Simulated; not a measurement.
# Sn2AuNi2, a composed functional: a self-consistent calculation at fixed positions

Program: an electronic-structure code (development build), plane waves with its own PAW datasets. The cell is a known structure type with other elements put in, at an estimated volume. It was generated, and needn't be a real material.

## Input

Lengths are in Å, energies in eV and positions fractional. Keys for the starting density, mixing and convergence are left out.

```yaml
crystal:
  lattice:
    - [0.0, 4.242327, 0.0]
    - [4.242327, 0.0, 0.0]
    - [2.121164, 2.121164, -4.851521]
  atoms:
    - { symbol: Sn, position: [0.375, 0.375, 0.25] }
    - { symbol: Sn, position: [0.625, 0.625, 0.75] }
    - { symbol: Au, position: [0.0, 0.0, 0.0] }
    - { symbol: Ni, position: [0.75, 0.25, 0.5] }
    - { symbol: Ni, position: [0.25, 0.75, 0.5] }
kpoints:
  mp_grid: { grid: [5, 5, 4], shift: [0.0, 0.0, 0.5] }
magnetization:
  spin_polarized: false
scf:
  occupations: { method: methfessel_paxton, width: 0.0338 }
  lower_state_search: "off"
hamiltonian:
  pseudopotentials: { kind: paw }
  xc: { exchange: slater, correlation: lyp }
basis:
  ecutwfc: 420
```

## Result

- Free energy: -35880.3689 eV per cell, -7176.0738 eV per atom (its zero depends on the PAW datasets)
- Energy extrapolated to zero smearing: -35880.3688 eV per cell
- Valence electrons: 83
- k-points at the start of the run: 30
- Spin: not polarised

Electrons near each atom are the smooth valence density's integral over a sphere (radii in Å: Sn 1.40, Au 1.40, Ni 1.38). The spheres may overlap, only waves up to 11 Å⁻¹ are summed, and the values aren't ionic charges.

| Atom | Electrons |
|---|---|
| Sn 1 | 12.72 |
| Sn 2 | 12.72 |
| Au 3 | 17.65 |
| Ni 4 | 17.84 |
| Ni 5 | 17.84 |

Long-wave Fourier components of the smooth valence density, as its integral over the cell times exp(-iG·r), in electrons:

| h k l | d, Å | Re | Im |
|---|---|---|---|
| 0 0 1 | 4.851 | -16.4 | 0.00 |
| 0 1 0 | 3.887 | 0.17 | 0.00 |
| 0 1 1 | 3.887 | 0.17 | 0.00 |
| 1 0 0 | 3.887 | 0.17 | 0.00 |
| 1 0 1 | 3.887 | 0.17 | 0.00 |
| 1 -1 0 | 3.000 | 0.74 | 0.00 |
| 1 1 1 | 3.000 | 0.73 | 0.00 |
| 0 1 2 | 2.572 | 19.9 | 0.00 |
| 0 1 -1 | 2.572 | 19.9 | 0.00 |
| 1 0 2 | 2.572 | 19.9 | 0.00 |
| 1 0 -1 | 2.572 | 19.9 | 0.00 |
| 1 1 0 | 2.551 | 34.8 | 0.00 |
| 1 1 2 | 2.551 | 34.8 | 0.00 |
| 1 -1 1 | 2.551 | 34.8 | 0.00 |

This state isn't known to be the ground state.
